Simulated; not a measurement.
# Ni2O2, LDA +U: a self-consistent calculation at fixed positions

Program: an electronic-structure code (development build), plane waves with its own PAW datasets. The cell is a known structure type with other elements put in, at an estimated volume. It was generated, and needn't be a real material.

## Input

Lengths are in Å, energies in eV and positions fractional. Keys for the starting density, mixing and convergence are left out.

```yaml
crystal:
  lattice:
    - [4.17164966, 2.08582483, 2.08582483]
    - [2.08582483, 4.17164966, 2.08582483]
    - [2.08582483, 2.08582483, 4.17164966]
  atoms:
    - { symbol: Ni, position: [0.0, 0.0, 0.0], spin: 2.0 }
    - { symbol: Ni, position: [0.5, 0.5, 0.5], spin: -2.0 }
    - { symbol: O, position: [0.25, 0.25, 0.25] }
    - { symbol: O, position: [0.75, 0.75, 0.75] }
kpoints:
  mp_grid: { grid: [7, 7, 7], shift: [0.5, 0.5, 0.5] }
magnetization:
  spin_polarized: true
scf:
  occupations: { method: gaussian, width: 0.0134 }
hamiltonian:
  pseudopotentials: { kind: paw }
  xc: lda
  hubbard:
    projectors: all-electron-ortho-atomic
    sites: [{ species: Ni, l: d, u_eff: 2.1 }]
basis:
  ecutwfc: 420
```

## Result

- Free energy: -12653.2995 eV per cell, -3163.3249 eV per atom (its zero depends on the PAW datasets)
- Energy extrapolated to zero smearing: -12653.2995 eV per cell
- Valence electrons: 48
- k-points at the start of the run: 44
- Spin: collinear
- Total spin moment of the cell: about 0.0 μB

Electrons near each atom are the smooth valence density's integral over a sphere (radii in Å: Ni 1.38, O 0.95). The spheres may overlap, only waves up to 11 Å⁻¹ are summed, and the values aren't ionic charges. The spin moments are the program's own, from other spheres that don't overlap.

| Atom | Electrons | Spin moment, μB |
|---|---|---|
| Ni 1 | 17.75 | 1.43 |
| Ni 2 | 17.75 | -1.43 |
| O 3 | 5.64 | 0.00 |
| O 4 | 5.64 | 0.00 |

Long-wave Fourier components of the smooth valence density, as its integral over the cell times exp(-iG·r), in electrons:

| h k l | d, Å | Re | Im |
|---|---|---|---|
| 1 0 1 | 2.409 | 16.6 | 0.00 |
| 1 1 0 | 2.409 | 16.6 | 0.00 |
| 2 2 2 | 2.409 | 16.6 | 0.00 |
| 0 1 1 | 2.409 | 16.6 | 0.00 |
| 1 1 2 | 2.086 | 28.0 | 0.00 |
| 1 2 1 | 2.086 | 28.0 | 0.00 |
| 2 1 1 | 2.086 | 28.0 | 0.00 |
| 0 1 -1 | 1.475 | 18.8 | 0.00 |
| 1 0 -1 | 1.475 | 18.8 | 0.00 |
| 1 -1 0 | 1.475 | 18.8 | 0.00 |
| 2 3 3 | 1.475 | 18.8 | 0.00 |
| 3 2 3 | 1.475 | 18.8 | 0.00 |
| 3 3 2 | 1.475 | 18.8 | 0.00 |
| 2 3 1 | 1.258 | 9.97 | 0.00 |

This state isn't known to be the ground state.
